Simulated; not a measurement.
# Sb4Nd3Pt7, PBE: a self-consistent calculation at fixed positions

Program: an electronic-structure code (development build), plane waves with its own PAW datasets. The cell matches entry 1532202 of the Crystallography Open Database, at 0.977 times its volume per atom.

## Input

Lengths are in Å, energies in eV and positions fractional. Keys for the starting density, mixing and convergence are left out.

```yaml
crystal:
  lattice:
    - [0.0, 4.259388, 0.0]
    - [8.155641, -2.129694, 0.0]
    - [-1.779071, 2.129694, -7.99351]
  atoms:
    - { symbol: Sb, position: [0.3629, 0.1342, 0.4084] }
    - { symbol: Sb, position: [0.6371, 0.8658, 0.5916] }
    - { symbol: Nd, position: [0.174, 0.6627, 0.3147] }
    - { symbol: Nd, position: [0.826, 0.3373, 0.6853] }
    - { symbol: Nd, position: [0.5, 0.0, 0.0] }
    - { symbol: Pt, position: [0.1703, 0.0656, 0.725] }
    - { symbol: Pt, position: [0.8297, 0.9344, 0.275] }
    - { symbol: Pt, position: [0.37658, 0.60016, 0.847] }
    - { symbol: Pt, position: [0.62342, 0.39984, 0.153] }
    - { symbol: Pt, position: [0.01363, 0.70966, 0.6824] }
    - { symbol: Pt, position: [0.98637, 0.29034, 0.3176] }
    - { symbol: Pt, position: [0.5, 0.5, 0.5] }
    - { symbol: Sb, position: [0.1714, 0.3171, 0.9743] }
    - { symbol: Sb, position: [0.8286, 0.6829, 0.0257] }
kpoints:
  mp_grid: { grid: [5, 3, 3], shift: [0.5, 0.5, 0.0] }
magnetization:
  spin_polarized: false
scf:
  occupations: { method: fermi_dirac }
  lower_state_search: "off"
hamiltonian:
  pseudopotentials: { kind: paw }
  xc: pbe
basis:
  ecutwfc: 420
```

## Result

- Free energy: -135598.9533 eV per cell, -9685.6395 eV per atom (its zero depends on the PAW datasets)
- Energy extrapolated to zero smearing: -135598.0236 eV per cell
- Valence electrons: 228
- k-points at the start of the run: 23
- Spin: not polarised

Electrons near each atom are the smooth valence density's integral over a sphere (radii in Å: Sb 1.40, Nd 1.40, Pt 1.40). The spheres may overlap, only waves up to 11 Å⁻¹ are summed, and the values aren't ionic charges.

| Atom | Electrons |
|---|---|
| Sb 1 | 13.30 |
| Sb 2 | 13.30 |
| Nd 3 | 11.62 |
| Nd 4 | 11.62 |
| Nd 5 | 11.51 |
| Pt 6 | 17.15 |
| Pt 7 | 17.15 |
| Pt 8 | 17.21 |
| Pt 9 | 17.21 |
| Pt 10 | 17.13 |
| Pt 11 | 17.13 |
| Pt 12 | 17.00 |
| Sb 13 | 13.43 |
| Sb 14 | 13.43 |

Long-wave Fourier components of the smooth valence density, as its integral over the cell times exp(-iG·r), in electrons:

| h k l | d, Å | Re | Im |
|---|---|---|---|
| 0 0 1 | 7.994 | -9.93 | 0.00 |
| 0 1 0 | 7.961 | -15.0 | 0.00 |
| 0 1 -1 | 6.376 | 10.8 | 0.00 |
| 0 1 1 | 5.113 | -27.7 | 0.00 |
| 1 0 0 | 4.040 | 2.58 | 0.00 |
| 1 -1 1 | 4.040 | 2.58 | 0.00 |
| 0 0 2 | 3.997 | -13.1 | 0.00 |
| 0 2 0 | 3.980 | 0.38 | 0.00 |
| 1 0 1 | 3.932 | 19.9 | 0.00 |
| 1 -1 0 | 3.932 | 19.9 | 0.00 |
| 0 1 -2 | 3.931 | -23.7 | 0.00 |
| 0 2 -1 | 3.919 | -25.5 | 0.00 |
| 1 0 -1 | 3.349 | -19.0 | 0.00 |
| 1 -1 2 | 3.349 | -19.0 | 0.00 |

This state isn't known to be the ground state.
